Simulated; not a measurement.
# BaDy2FeO5, a composed functional: a self-consistent calculation at fixed positions

Program: an electronic-structure code (development build), plane waves with its own PAW datasets. The cell is a known structure type with other elements put in, then strained and with its atoms displaced. It was generated, and needn't be a real material.

## Input

Lengths are in Å, energies in eV and positions fractional. Keys for the starting density, mixing and convergence are left out.

```yaml
crystal:
  lattice:
    - [-0.176624, 6.045291, -0.044511]
    - [3.905925, -0.114388, 0.093398]
    - [1.721457, 3.009647, -5.785603]
  atoms:
    - { symbol: Ba, position: [0.99279, 0.996185, 0.01571] }
    - { symbol: Dy, position: [0.695317, 0.196777, 0.594969] }
    - { symbol: Dy, position: [0.289303, 0.778782, 0.414388] }
    - { symbol: Fe, position: [0.503082, 0.493255, 0.997282] }
    - { symbol: O, position: [0.504451, 0.000954, 0.991994] }
    - { symbol: O, position: [0.10331, 0.34149, 0.298312] }
    - { symbol: O, position: [0.593423, 0.366129, 0.302439] }
    - { symbol: O, position: [0.889853, 0.640088, 0.706505] }
    - { symbol: O, position: [0.406366, 0.637794, 0.692369] }
kpoints:
  mp_grid: { grid: [4, 5, 3], shift: [0.5, 0.5, 0.5] }
magnetization:
  spin_polarized: false
scf:
  occupations: { method: fermi_dirac }
  lower_state_search: "off"
hamiltonian:
  pseudopotentials: { kind: paw }
  xc: { exchange: { slater: 0.9, pbe: 0.1 }, correlation: pbe }
basis:
  ecutwfc: 420
```

## Result

- Free energy: -33575.9265 eV per cell, -3730.6585 eV per atom (its zero depends on the PAW datasets)
- Energy extrapolated to zero smearing: -33575.0918 eV per cell
- Valence electrons: 96
- k-points at the start of the run: 30
- Spin: not polarised

Electrons near each atom are the smooth valence density's integral over a sphere (radii in Å: Ba 1.40, Dy 1.40, Fe 1.40, O 0.95). The spheres may overlap, only waves up to 11 Å⁻¹ are summed, and the values aren't ionic charges.

| Atom | Electrons |
|---|---|
| Ba 1 | 7.31 |
| Dy 2 | 17.94 |
| Dy 3 | 17.92 |
| Fe 4 | 15.74 |
| O 5 | 5.61 |
| O 6 | 5.51 |
| O 7 | 5.50 |
| O 8 | 5.51 |
| O 9 | 5.51 |

Long-wave Fourier components of the smooth valence density, as its integral over the cell times exp(-iG·r), in electrons:

| h k l | d, Å | Re | Im |
|---|---|---|---|
| 0 0 1 | 5.805 | -8.91 | 0.66 |
| 1 0 1 | 5.385 | -22.1 | -0.54 |
| 1 0 0 | 5.328 | -23.1 | 0.45 |
| 0 1 0 | 3.749 | -8.07 | -0.15 |
| 0 1 1 | 3.643 | -5.09 | -0.73 |
| 1 -1 0 | 3.364 | -14.3 | 0.23 |
| 1 0 2 | 3.277 | 7.09 | -1.21 |
| 1 0 -1 | 3.239 | 8.87 | 3.09 |
| 1 1 1 | 3.191 | -16.0 | -2.22 |
| 2 0 1 | 3.019 | 26.6 | 1.00 |
| 1 -1 1 | 2.974 | 31.6 | -2.84 |
| 0 0 2 | 2.902 | 14.9 | -0.41 |
| 1 -1 -1 | 2.851 | 29.1 | -0.02 |
| 1 1 0 | 2.836 | 30.3 | 2.43 |

This state isn't known to be the ground state.
